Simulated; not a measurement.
# CoTiZnAgF3, a composed functional +U: a self-consistent calculation at fixed positions

Program: an electronic-structure code (development build), plane waves with its own PAW datasets. The cell is a stack of two films. It was generated, and needn't be a real material.

## Input

Lengths are in Å, energies in eV and positions fractional. Keys for the starting density, mixing and convergence are left out.

```yaml
crystal:
  lattice:
    - [3.566463, -0.060253, 0.061285]
    - [-0.859187, 3.365505, -0.012248]
    - [0.129744, 0.003476, 7.68672]
  atoms:
    - { symbol: Co, position: [0.039867, 0.814247, 0.069055], spin: 3.0 }
    - { symbol: Ti, position: [0.697687, 0.201884, 0.195336], spin: 1.0 }
    - { symbol: Zn, position: [0.582724, 0.557439, 0.449811] }
    - { symbol: Ag, position: [0.069335, 0.082309, 0.773485] }
    - { symbol: F, position: [0.557926, 0.078257, 0.439735] }
    - { symbol: F, position: [0.580935, 0.574071, 0.780198] }
    - { symbol: F, position: [0.074667, 0.557327, 0.432762] }
kpoints:
  mp_grid: { grid: [5, 5, 3], shift: [0.0, 0.0, 0.5] }
magnetization:
  spin_polarized: true
scf:
  occupations: { method: gaussian, width: 0.1431 }
hamiltonian:
  pseudopotentials: { kind: paw }
  xc: { exchange: { slater: 0.51, rpw86: 0.49 }, correlation: pbe }
  hubbard:
    sites:
      - { species: Co, l: d, u_eff: 4.67 }
      - { species: Ti, l: d, u_eff: 3.56 }
    projectors: all-electron-ortho-atomic
basis:
  ecutwfc: 420
```

## Result

- Free energy: -20750.0807 eV per cell, -2964.2972 eV per atom (its zero depends on the PAW datasets)
- Energy extrapolated to zero smearing: -20750.0741 eV per cell
- Valence electrons: 81
- k-points at the start of the run: 38
- Spin: collinear
- Total spin moment of the cell: about 0.2 μB

Electrons near each atom are the smooth valence density's integral over a sphere (radii in Å: Co 1.39, Ti 1.40, Zn 1.40, Ag 1.40, F 0.96). The spheres may overlap, only waves up to 11 Å⁻¹ are summed, and the values aren't ionic charges. The spin moments are the program's own, from other spheres that don't overlap.

| Atom | Electrons | Spin moment, μB |
|---|---|---|
| Co 1 | 16.63 | 1.75 |
| Ti 2 | 11.26 | -0.99 |
| Zn 3 | 13.64 | -0.02 |
| Ag 4 | 18.07 | 0.01 |
| F 5 | 6.96 | -0.01 |
| F 6 | 6.64 | 0.00 |
| F 7 | 6.85 | -0.01 |

Long-wave Fourier components of the smooth valence density, as its integral over the cell times exp(-iG·r), in electrons:

| h k l | d, Å | Re | Im |
|---|---|---|---|
| 0 0 1 | 7.683 | -0.74 | -1.61 |
| 0 0 2 | 3.842 | -1.40 | 4.43 |
| 1 0 0 | 3.439 | 9.89 | 5.13 |
| 0 1 0 | 3.350 | 5.60 | 3.06 |
| 1 0 1 | 3.179 | 28.1 | 1.81 |
| 1 0 -1 | 3.101 | 9.45 | -10.4 |
| 0 1 1 | 3.073 | 16.8 | 10.4 |
| 0 1 -1 | 3.069 | 10.8 | 0.69 |
| 1 -1 0 | 2.797 | 9.84 | -12.8 |
| 1 -1 1 | 2.650 | -2.11 | 13.9 |
| 1 -1 -1 | 2.607 | 10.2 | -31.7 |
| 1 0 2 | 2.606 | -2.25 | -11.3 |
| 0 0 3 | 2.561 | -18.1 | -37.4 |
| 0 1 2 | 2.527 | -5.51 | 7.97 |

This state isn't known to be the ground state.
